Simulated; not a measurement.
# Cr2Ge2Tb2, r2SCAN: a self-consistent calculation at fixed positions

Program: an electronic-structure code (development build), plane waves with its own PAW datasets. The cell is a known structure type with other elements put in, at an estimated volume. It was generated, and needn't be a real material.

## Input

Lengths are in Å, energies in eV and positions fractional. Keys for the starting density, mixing and convergence are left out.

```yaml
crystal:
  lattice:
    - [0.0, 4.03027978, 0.0]
    - [4.03027978, 0.0, 0.0]
    - [2.01513989, 2.01513989, -7.65842144]
  atoms:
    - { symbol: Cr, position: [0.5, 0.0, 0.0] }
    - { symbol: Cr, position: [0.0, 0.5, 0.0] }
    - { symbol: Ge, position: [0.134, 0.134, 0.732] }
    - { symbol: Ge, position: [0.866, 0.866, 0.268] }
    - { symbol: Tb, position: [0.323, 0.323, 0.354] }
    - { symbol: Tb, position: [0.677, 0.677, 0.646] }
kpoints:
  mp_grid: { grid: [5, 5, 3], shift: [0.0, 0.0, 0.5] }
magnetization:
  spin_polarized: true
scf:
  occupations: { method: fermi_dirac }
hamiltonian:
  pseudopotentials: { kind: paw }
  xc: r2scan
basis:
  ecutwfc: 500
```

## Result

- Free energy: -35288.1401 eV per cell, -5881.3567 eV per atom (its zero depends on the PAW datasets)
- Energy extrapolated to zero smearing: -35288.0832 eV per cell
- Valence electrons: 94
- k-points at the start of the run: 38 (the crystal's symmetry wasn't imposed)
- Spin: collinear
- Total spin moment of the cell: about 13.1 μB

Electrons near each atom are the smooth valence density's integral over a sphere (radii in Å: Cr 1.40, Ge 1.40, Tb 1.40). The spheres may overlap, only waves up to 11 Å⁻¹ are summed, and the values aren't ionic charges. The spin moments are the program's own, from other spheres that don't overlap.

| Atom | Electrons | Spin moment, μB |
|---|---|---|
| Cr 1 | 12.99 | -3.54 |
| Cr 2 | 13.00 | 3.63 |
| Ge 3 | 13.13 | -0.04 |
| Ge 4 | 13.13 | -0.04 |
| Tb 5 | 16.73 | 6.15 |
| Tb 6 | 16.73 | 6.15 |

Long-wave Fourier components of the smooth valence density, as its integral over the cell times exp(-iG·r), in electrons:

| h k l | d, Å | Re | Im |
|---|---|---|---|
| 0 0 1 | 7.658 | 2.10 | 0.00 |
| 0 1 0 | 3.898 | 2.60 | 0.00 |
| 0 1 1 | 3.898 | 2.61 | 0.00 |
| 1 0 0 | 3.898 | 2.65 | 0.00 |
| 1 0 1 | 3.898 | 2.65 | 0.00 |
| 0 0 2 | 3.829 | -7.07 | 0.00 |
| 0 1 2 | 3.163 | 7.00 | 0.00 |
| 0 1 -1 | 3.163 | 7.00 | 0.00 |
| 1 0 2 | 3.163 | 6.96 | 0.00 |
| 1 0 -1 | 3.163 | 6.96 | 0.00 |
| 1 1 1 | 2.850 | 22.8 | 0.00 |
| 1 -1 0 | 2.850 | 22.8 | 0.00 |
| 1 1 0 | 2.671 | -31.9 | 0.00 |
| 1 1 2 | 2.671 | -31.9 | 0.00 |

This state isn't known to be the ground state. An open f shell has many self-consistent states, and a run often ends in a higher one.
